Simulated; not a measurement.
# Y4Li4F16, r2SCAN: a self-consistent calculation at fixed positions

Program: an electronic-structure code (development build), plane waves with its own PAW datasets. The cell is strained, with displaced atoms. It was generated, and needn't be a real material.

## Input

Lengths are in Å, energies in eV and positions fractional. Keys for the starting density, mixing and convergence are left out.

```yaml
crystal:
  lattice:
    - [-2.734662, 7.954325, 5.453723]
    - [5.455603, 0.067619, -0.104132]
    - [2.8699, 2.753735, -5.53625]
  atoms:
    - { symbol: "Y", position: [0.240699, 0.501131, 0.240793] }
    - { symbol: "Y", position: [0.741559, 0.508146, 0.759652] }
    - { symbol: "Y", position: [0.132917, 0.756315, 0.624655] }
    - { symbol: "Y", position: [0.628214, 0.759125, 0.123816] }
    - { symbol: Li, position: [0.004925, 0.006249, 0.988667] }
    - { symbol: Li, position: [0.488122, 0.965707, 0.496338] }
    - { symbol: Li, position: [0.383591, 0.253004, 0.884972] }
    - { symbol: Li, position: [0.896908, 0.276808, 0.36896] }
    - { symbol: F, position: [0.112922, 0.310336, 0.970377] }
    - { symbol: F, position: [0.604132, 0.305929, 0.460705] }
    - { symbol: F, position: [0.046411, 0.17219, 0.386636] }
    - { symbol: F, position: [0.528721, 0.180019, 0.890114] }
    - { symbol: F, position: [0.457987, 0.844503, 0.310435] }
    - { symbol: F, position: [0.955278, 0.825789, 0.796985] }
    - { symbol: F, position: [0.286016, 0.491407, 0.649367] }
    - { symbol: F, position: [0.78276, 0.453703, 0.139185] }
    - { symbol: F, position: [0.274545, 0.941981, 0.918562] }
    - { symbol: F, position: [0.772767, 0.955423, 0.410312] }
    - { symbol: F, position: [0.333175, 0.024989, 0.513304] }
    - { symbol: F, position: [0.83016, 0.080349, 0.990517] }
    - { symbol: F, position: [0.406878, 0.412532, 0.056532] }
    - { symbol: F, position: [0.907348, 0.434664, 0.576738] }
    - { symbol: F, position: [0.089616, 0.795158, 0.236845] }
    - { symbol: F, position: [0.582743, 0.78139, 0.728673] }
kpoints:
  mp_grid: { grid: [2, 4, 3], shift: [0.5, 0.0, 0.5] }
magnetization:
  spin_polarized: false
scf:
  occupations: { method: fermi_dirac }
  lower_state_search: "off"
hamiltonian:
  pseudopotentials: { kind: paw }
  xc: r2scan
basis:
  ecutwfc: 500
```

## Result

- Free energy: -29258.8252 eV per cell, -1219.1177 eV per atom (its zero depends on the PAW datasets)
- Energy extrapolated to zero smearing: -29258.8252 eV per cell
- Valence electrons: 168
- k-points at the start of the run: 12
- Spin: not polarised

Electrons near each atom are the smooth valence density's integral over a sphere (radii in Å: Y 1.40, Li 1.40, F 0.96). The spheres may overlap, only waves up to 11 Å⁻¹ are summed, and the values aren't ionic charges.

| Atom | Electrons |
|---|---|
| Y 1 | 8.46 |
| Y 2 | 8.50 |
| Y 3 | 8.58 |
| Y 4 | 8.44 |
| Li 5 | 4.84 |
| Li 6 | 6.12 |
| Li 7 | 6.25 |
| Li 8 | 4.81 |
| F 9 | 6.74 |
| F 10 | 6.70 |
| F 11 | 6.76 |
| F 12 | 6.76 |
| F 13 | 6.74 |
| F 14 | 6.73 |
| F 15 | 6.73 |
| F 16 | 6.73 |
| F 17 | 6.73 |
| F 18 | 6.71 |
| F 19 | 6.76 |
| F 20 | 6.73 |
| F 21 | 6.73 |
| F 22 | 6.71 |
| F 23 | 6.74 |
| F 24 | 6.74 |

Long-wave Fourier components of the smooth valence density, as the integral over the cell of the density times exp(-iG·r), in electrons:

| h k l | d, Å | Re | Im |
|---|---|---|---|
| 1 0 0 | 9.556 | -0.98 | -1.73 |
| 0 0 1 | 6.062 | 1.30 | 1.39 |
| 1 0 -1 | 5.460 | -1.63 | 2.10 |
| 1 -1 -1 | 4.954 | -1.29 | 1.80 |
| 1 0 1 | 4.835 | -4.65 | 2.08 |
| 0 1 1 | 4.830 | -4.76 | -6.94 |
| 0 1 0 | 4.804 | 1.05 | 2.96 |
| 2 0 0 | 4.778 | -4.97 | -2.79 |
| 1 -1 0 | 4.671 | -3.43 | -0.51 |
| 2 -1 -1 | 4.065 | -1.06 | -0.19 |
| 2 0 -1 | 4.024 | 1.33 | 0.63 |
| 1 1 0 | 3.993 | 1.18 | -2.12 |
| 1 1 1 | 3.867 | -2.34 | 0.07 |
| 2 -1 0 | 3.773 | 3.02 | 2.31 |

This state isn't known to be the ground state.
